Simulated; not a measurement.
# Co3Ti, a composed functional: a self-consistent calculation at fixed positions

Program: an electronic-structure code (development build), plane waves with its own PAW datasets. The cell is a known structure type with other elements put in, then strained and with its atoms displaced. It was generated, and needn't be a real material.

## Input

Lengths are in Å, energies in eV and positions fractional. Keys for the starting density, mixing and convergence are left out.

```yaml
crystal:
  lattice:
    - [3.72773, -0.007301, 0.00073]
    - [-0.007301, 3.744081, -0.004228]
    - [0.00073, -0.004228, 3.718506]
  atoms:
    - { symbol: Co, position: [0.04205, 0.481641, 0.50598] }
    - { symbol: Co, position: [0.523784, 0.023044, 0.496444] }
    - { symbol: Co, position: [0.534766, 0.507963, 0.984052] }
    - { symbol: Ti, position: [0.009122, 0.002148, 0.014952] }
kpoints:
  mp_grid: { grid: [5, 5, 5], shift: [0.0, 0.5, 0.5] }
magnetization:
  spin_polarized: false
scf:
  occupations: { method: fermi_dirac }
  lower_state_search: "off"
hamiltonian:
  pseudopotentials: { kind: paw }
  xc:
    exchange: { pbe: { weight: 1.0, kappa: 0.563, mu: 0.1793 } }
    correlation: lda
basis:
  ecutwfc: 420
```

## Result

- Free energy: -17919.9995 eV per cell, -4479.9999 eV per atom (its zero depends on the PAW datasets)
- Energy extrapolated to zero smearing: -17919.8890 eV per cell
- Valence electrons: 63
- k-points at the start of the run: 63
- Spin: not polarised

Electrons near each atom are the smooth valence density's integral over a sphere (radii in Å: Co 1.39, Ti 1.40). The spheres may overlap, only waves up to 11 Å⁻¹ are summed, and the values aren't ionic charges.

| Atom | Electrons |
|---|---|
| Co 1 | 16.76 |
| Co 2 | 16.75 |
| Co 3 | 16.75 |
| Ti 4 | 11.04 |

Long-wave Fourier components of the smooth valence density, as its integral over the cell times exp(-iG·r), in electrons:

| h k l | d, Å | Re | Im |
|---|---|---|---|
| 0 1 0 | 3.744 | -5.44 | -3.04 |
| 1 0 0 | 3.728 | -5.40 | 0.98 |
| 0 0 1 | 3.719 | -5.49 | 0.80 |
| 1 -1 0 | 2.647 | -4.56 | 2.18 |
| 0 1 -1 | 2.641 | -5.09 | 6.05 |
| 1 1 0 | 2.636 | -5.03 | 1.56 |
| 0 1 1 | 2.635 | -5.20 | 1.06 |
| 1 0 1 | 2.633 | -4.78 | 2.41 |
| 1 0 -1 | 2.632 | -4.50 | 4.56 |
| 1 -1 1 | 2.158 | 34.8 | -5.36 |
| 1 -1 -1 | 2.154 | 34.8 | -6.12 |
| 1 1 -1 | 2.152 | 34.4 | -7.83 |
| 1 1 1 | 2.149 | 34.9 | -7.16 |
| 0 2 0 | 1.872 | 30.7 | -1.54 |

This state isn't known to be the ground state.
